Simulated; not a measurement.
# Si2ThOs2, ωPBEh: a self-consistent calculation at fixed positions

Program: an electronic-structure code (development build), plane waves with its own PAW datasets. The cell is strained, with displaced atoms. It was generated, and needn't be a real material.

## Input

Lengths are in Å, energies in eV and positions fractional. Keys for the starting density, mixing and convergence are left out.

```yaml
crystal:
  lattice:
    - [-0.009702, 4.259356, 0.119102]
    - [4.19416, -0.009702, -0.035527]
    - [2.133821, 1.985391, -4.965011]
  atoms:
    - { symbol: Si, position: [0.369141, 0.33303, 0.278606], spin: 0.0 }
    - { symbol: Si, position: [0.605605, 0.655012, 0.739932], spin: 0.0 }
    - { symbol: Th, position: [0.032534, 0.009939, 0.982061], spin: 0.0 }
    - { symbol: Os, position: [0.722033, 0.213398, 0.504418], spin: 2.0 }
    - { symbol: Os, position: [0.276685, 0.754874, 0.514694], spin: 2.0 }
kpoints:
  mp_grid: { grid: [3, 3, 2], shift: [0, 0, 0] }
magnetization:
  spin_polarized: true
scf:
  occupations: { method: methfessel_paxton, width: 0.0242 }
  lower_state_search: full
hamiltonian:
  pseudopotentials: { kind: paw }
  xc: wpbeh
basis:
  ecutwfc: 420
```

## Result

The hybrid ran on the mesh above. Its free energy and density were then corrected to a 5×5×4 mesh, by adding the change that a PBE run showed between the two meshes.

- Free energy: -37248.2764 eV per cell, -7449.6553 eV per atom (its zero depends on the PAW datasets)
- Valence electrons: 52
- Spin: collinear
- Total spin moment of the cell: about 0.1 μB

Electrons near each atom are the smooth valence density's integral over a sphere (radii in Å: Si 1.40, Th 1.40, Os 1.40). The spheres may overlap, only waves up to 11 Å⁻¹ are summed, and the values aren't ionic charges. The spin moments are the program's own, from other spheres that don't overlap.

| Atom | Electrons | Spin moment, μB |
|---|---|---|
| Si 1 | 4.17 | 0.00 |
| Si 2 | 4.43 | 0.00 |
| Th 3 | 8.44 | 0.03 |
| Os 4 | 15.28 | 0.06 |
| Os 5 | 15.31 | 0.09 |

Long-wave Fourier components of the smooth valence density, as its integral over the cell times exp(-iG·r), in electrons:

| h k l | d, Å | Re | Im |
|---|---|---|---|
| 0 0 1 | 5.000 | -18.9 | 2.48 |
| 1 0 0 | 3.996 | -1.00 | -1.50 |
| 0 1 1 | 3.890 | -0.87 | 0.21 |
| 0 1 0 | 3.845 | 6.70 | -0.14 |
| 1 0 1 | 3.839 | 8.14 | -0.85 |
| 1 -1 0 | 2.992 | -12.4 | 1.33 |
| 1 1 1 | 2.981 | -11.3 | -1.19 |
| 1 0 -1 | 2.698 | 6.22 | -0.61 |
| 0 1 2 | 2.631 | 6.78 | 0.30 |
| 1 -1 -1 | 2.627 | 18.5 | -1.21 |
| 1 1 0 | 2.592 | 16.8 | 0.82 |
| 0 1 -1 | 2.589 | 2.25 | -0.61 |
| 1 0 2 | 2.556 | 0.07 | 0.46 |
| 1 1 2 | 2.530 | 16.1 | -0.34 |

This state isn't known to be the ground state.
